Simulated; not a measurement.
# Sb3IrHf2, r2SCAN: a self-consistent calculation at fixed positions

Program: an electronic-structure code (development build), plane waves with its own PAW datasets. The cell is a known structure type with other elements put in, at an estimated volume. It was generated, and needn't be a real material.

## Input

Lengths are in Å, energies in eV and positions fractional. Keys for the starting density, mixing and convergence are left out.

```yaml
crystal:
  lattice:
    - [3.996228, 0.0, 0.0]
    - [0.0, 3.996228, 0.0]
    - [0.0, 0.0, 8.758256]
  atoms:
    - { symbol: Sb, position: [0.5, 0.5, 0.0] }
    - { symbol: Ir, position: [0.0, 0.0, 0.0] }
    - { symbol: Hf, position: [0.0, 0.5, 0.734] }
    - { symbol: Hf, position: [0.5, 0.0, 0.266] }
    - { symbol: Sb, position: [0.0, 0.5, 0.382] }
    - { symbol: Sb, position: [0.5, 0.0, 0.618] }
kpoints:
  mp_grid: { grid: [5, 5, 2], shift: [0.0, 0.0, 0.5] }
magnetization:
  spin_polarized: false
scf:
  occupations: { method: fermi_dirac, width: 0.026 }
  lower_state_search: "off"
hamiltonian:
  pseudopotentials: { kind: paw }
  xc: r2scan
basis:
  ecutwfc: 500
```

## Result

- Free energy: -62914.5239 eV per cell, -10485.7540 eV per atom (its zero depends on the PAW datasets)
- Energy extrapolated to zero smearing: -62914.5202 eV per cell
- Valence electrons: 114
- k-points at the start of the run: 6
- Spin: not polarised

Electrons near each atom are the smooth valence density's integral over a sphere (radii in Å: Sb 1.40, Ir 1.40, Hf 1.40). The spheres may overlap, only waves up to 11 Å⁻¹ are summed, and the values aren't ionic charges.

| Atom | Electrons |
|---|---|
| Sb 1 | 13.23 |
| Ir 2 | 15.90 |
| Hf 3 | 23.80 |
| Hf 4 | 23.80 |
| Sb 5 | 13.21 |
| Sb 6 | 13.21 |

Long-wave Fourier components of the smooth valence density, as its integral over the cell times exp(-iG·r), in electrons:

| h k l | d, Å | Re | Im |
|---|---|---|---|
| 0 0 1 | 8.758 | 4.32 | 0.00 |
| 0 0 2 | 4.379 | -14.7 | 0.00 |
| 0 1 0 | 3.996 | 1.69 | 0.00 |
| 1 0 0 | 3.996 | 1.69 | 0.00 |
| 0 1 1 | 3.636 | 1.54 | -24.6 |
| 0 1 -1 | 3.636 | 1.54 | 24.6 |
| 1 0 1 | 3.636 | 1.54 | 24.6 |
| 1 0 -1 | 3.636 | 1.54 | -24.6 |
| 0 1 2 | 2.952 | 1.07 | -10.7 |
| 0 1 -2 | 2.952 | 1.07 | 10.7 |
| 1 0 2 | 2.952 | 1.07 | 10.7 |
| 1 0 -2 | 2.952 | 1.07 | -10.7 |
| 0 0 3 | 2.919 | 39.0 | 0.00 |
| 1 1 0 | 2.826 | -32.2 | 0.00 |

This state isn't known to be the ground state.
